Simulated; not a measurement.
# C2F12Rb4, a composed functional: a self-consistent calculation at fixed positions

Program: an electronic-structure code (development build), plane waves with its own PAW datasets. The cell is a slab in vacuum. It was generated, and needn't be a real material.

## Input

Lengths are in Å, energies in eV and positions fractional. Keys for the starting density, mixing and convergence are left out.

```yaml
crystal:
  lattice:
    - [6.004234, 0.0, 0.0]
    - [3.06916, -5.467225, 0.0]
    - [0.0, 0.0, 25.27084219]
  atoms:
    - { symbol: C, position: [0.000126, 0.002174, 0.33635602] }
    - { symbol: C, position: [0.027614, 0.99769, 0.52046242] }
    - { symbol: F, position: [0.841969, 0.335674, 0.37460374] }
    - { symbol: F, position: [0.8549, 0.331243, 0.55461381] }
    - { symbol: F, position: [0.348298, 0.823588, 0.37503915] }
    - { symbol: F, position: [0.350318, 0.841785, 0.5572462] }
    - { symbol: F, position: [0.848539, 0.830356, 0.3764761] }
    - { symbol: F, position: [0.849302, 0.818892, 0.55681291] }
    - { symbol: F, position: [0.177165, 0.648492, 0.47952692] }
    - { symbol: F, position: [0.204654, 0.654714, 0.66193001] }
    - { symbol: F, position: [0.191119, 0.149528, 0.48230989] }
    - { symbol: F, position: [0.206973, 0.150046, 0.66364398] }
    - { symbol: F, position: [0.699989, 0.149858, 0.48164576] }
    - { symbol: F, position: [0.701083, 0.160153, 0.66316665] }
    - { symbol: Rb, position: [0.681839, 0.657273, 0.46156903] }
    - { symbol: Rb, position: [0.701423, 0.649426, 0.64612008] }
    - { symbol: Rb, position: [0.342084, 0.330165, 0.39112113] }
    - { symbol: Rb, position: [0.350582, 0.329171, 0.57564093] }
kpoints:
  mp_grid: { grid: [4, 4, 1], shift: [0.0, 0.5, 0.0] }
magnetization:
  spin_polarized: false
scf:
  occupations: { method: fermi_dirac }
  lower_state_search: "off"
hamiltonian:
  pseudopotentials: { kind: paw }
  xc: { exchange: slater, correlation: pbe }
efield:
  axis: 3
  dipole_correction: true
  amplitude: 0.268
basis:
  ecutwfc: 420
```

## Result

- Free energy: -22381.8343 eV per cell, -1243.4352 eV per atom (its zero depends on the PAW datasets)
- Energy extrapolated to zero smearing: -22381.5494 eV per cell
- Valence electrons: 128
- k-points at the start of the run: 8
- Spin: not polarised

Electrons near each atom are the smooth valence density's integral over a sphere (radii in Å: C 1.06, F 0.96, Rb 1.40). The spheres may overlap, only waves up to 11 Å⁻¹ are summed, and the values aren't ionic charges.

| Atom | Electrons |
|---|---|
| C 1 | 2.70 |
| C 2 | 2.67 |
| F 3 | 6.48 |
| F 4 | 6.47 |
| F 5 | 6.47 |
| F 6 | 6.46 |
| F 7 | 6.48 |
| F 8 | 6.45 |
| F 9 | 6.47 |
| F 10 | 6.38 |
| F 11 | 6.48 |
| F 12 | 6.37 |
| F 13 | 6.47 |
| F 14 | 6.36 |
| Rb 15 | 7.43 |
| Rb 16 | 7.42 |
| Rb 17 | 7.42 |
| Rb 18 | 7.43 |

Long-wave Fourier components of the smooth valence density, as its integral over the cell times exp(-iG·r), in electrons:

| h k l | d, Å | Re | Im |
|---|---|---|---|
| 0 0 1 | 25.271 | -101 | 8.36 |
| 0 0 2 | 12.635 | 40.4 | -6.63 |
| 0 0 3 | 8.424 | 9.77 | -2.82 |
| 0 0 4 | 6.318 | -20.9 | 7.18 |
| 0 1 0 | 5.467 | 5.16 | 0.24 |
| 0 1 1 | 5.344 | -1.28 | -2.40 |
| 0 1 -1 | 5.344 | -5.97 | 1.34 |
| 1 1 0 | 5.290 | 4.87 | -1.25 |
| 1 0 0 | 5.236 | 5.98 | -0.47 |
| 1 1 1 | 5.178 | -4.63 | -1.07 |
| 1 1 -1 | 5.178 | -1.32 | 3.45 |
| 1 0 1 | 5.127 | -2.21 | -2.72 |
| 1 0 -1 | 5.127 | -6.93 | 2.89 |
| 0 0 5 | 5.054 | -0.09 | 2.17 |

This state isn't known to be the ground state.
